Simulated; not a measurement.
# N5P3, a composed functional: a self-consistent calculation at fixed positions

Program: an electronic-structure code (development build), plane waves with its own PAW datasets. The cell is strained, with displaced atoms. It was generated, and needn't be a real material.

## Input

Lengths are in Å, energies in eV and positions fractional. Keys for the starting density, mixing and convergence are left out.

```yaml
crystal:
  lattice:
    - [-0.014442, 2.585315, 0.010743]
    - [-0.023162, 0.01809, 4.46896]
    - [6.52675, 1.248041, -2.262986]
  atoms:
    - { symbol: "N", position: [0.099509, 0.964964, 0.791772] }
    - { symbol: "N", position: [0.904742, 0.18691, 0.20622] }
    - { symbol: "N", position: [0.464467, 0.512838, 0.001808] }
    - { symbol: P, position: [0.692402, 0.777796, 0.636661] }
    - { symbol: P, position: [0.330826, 0.143301, 0.363018] }
    - { symbol: P, position: [0.000194, 0.301546, 0.000709] }
    - { symbol: "N", position: [0.748176, 0.946379, 0.455062] }
    - { symbol: "N", position: [0.205633, 0.500377, 0.550001] }
kpoints:
  mp_grid: { grid: [7, 4, 3], shift: [0.5, 0.0, 0.5] }
magnetization:
  spin_polarized: false
scf:
  occupations: { method: methfessel_paxton, width: 0.1355 }
  lower_state_search: "off"
hamiltonian:
  pseudopotentials: { kind: paw }
  xc: { exchange: { rpw86: 0.46, slater: 0.54 }, correlation: pbe }
basis:
  ecutwfc: 420
```

## Result

- Free energy: -4100.0919 eV per cell, -512.5115 eV per atom (its zero depends on the PAW datasets)
- Energy extrapolated to zero smearing: -4100.0919 eV per cell
- Valence electrons: 40
- k-points at the start of the run: 43
- Spin: not polarised

Electrons near each atom are the smooth valence density's integral over a sphere (radii in Å: N 1.02, P 1.39). The spheres may overlap, only waves up to 11 Å⁻¹ are summed, and the values aren't ionic charges.

| Atom | Electrons |
|---|---|
| N 1 | 5.42 |
| N 2 | 5.40 |
| N 3 | 5.33 |
| P 4 | 7.63 |
| P 5 | 7.22 |
| P 6 | 7.77 |
| N 7 | 5.33 |
| N 8 | 5.38 |

Long-wave Fourier components of the smooth valence density, as its integral over the cell times exp(-iG·r), in electrons:

| h k l | d, Å | Re | Im |
|---|---|---|---|
| 0 0 1 | 6.522 | -2.92 | 0.09 |
| 0 1 -1 | 4.241 | 2.97 | -3.82 |
| 0 1 0 | 4.214 | 2.45 | -3.16 |
| 0 0 2 | 3.261 | 4.72 | -0.38 |
| 0 1 -2 | 3.132 | -8.74 | -3.97 |
| 0 1 1 | 3.100 | -9.28 | -3.83 |
| 1 0 0 | 2.541 | 3.00 | -0.58 |
| 1 0 1 | 2.530 | 2.89 | -0.50 |
| 0 1 -3 | 2.263 | -6.95 | 5.54 |
| 1 1 0 | 2.246 | 3.99 | 2.14 |
| 0 1 2 | 2.243 | -6.68 | 5.64 |
| 0 2 -1 | 2.234 | 1.31 | -5.07 |
| 1 0 -1 | 2.233 | -4.46 | -1.01 |
| 1 -1 1 | 2.230 | 5.47 | -1.10 |

This state isn't known to be the ground state.
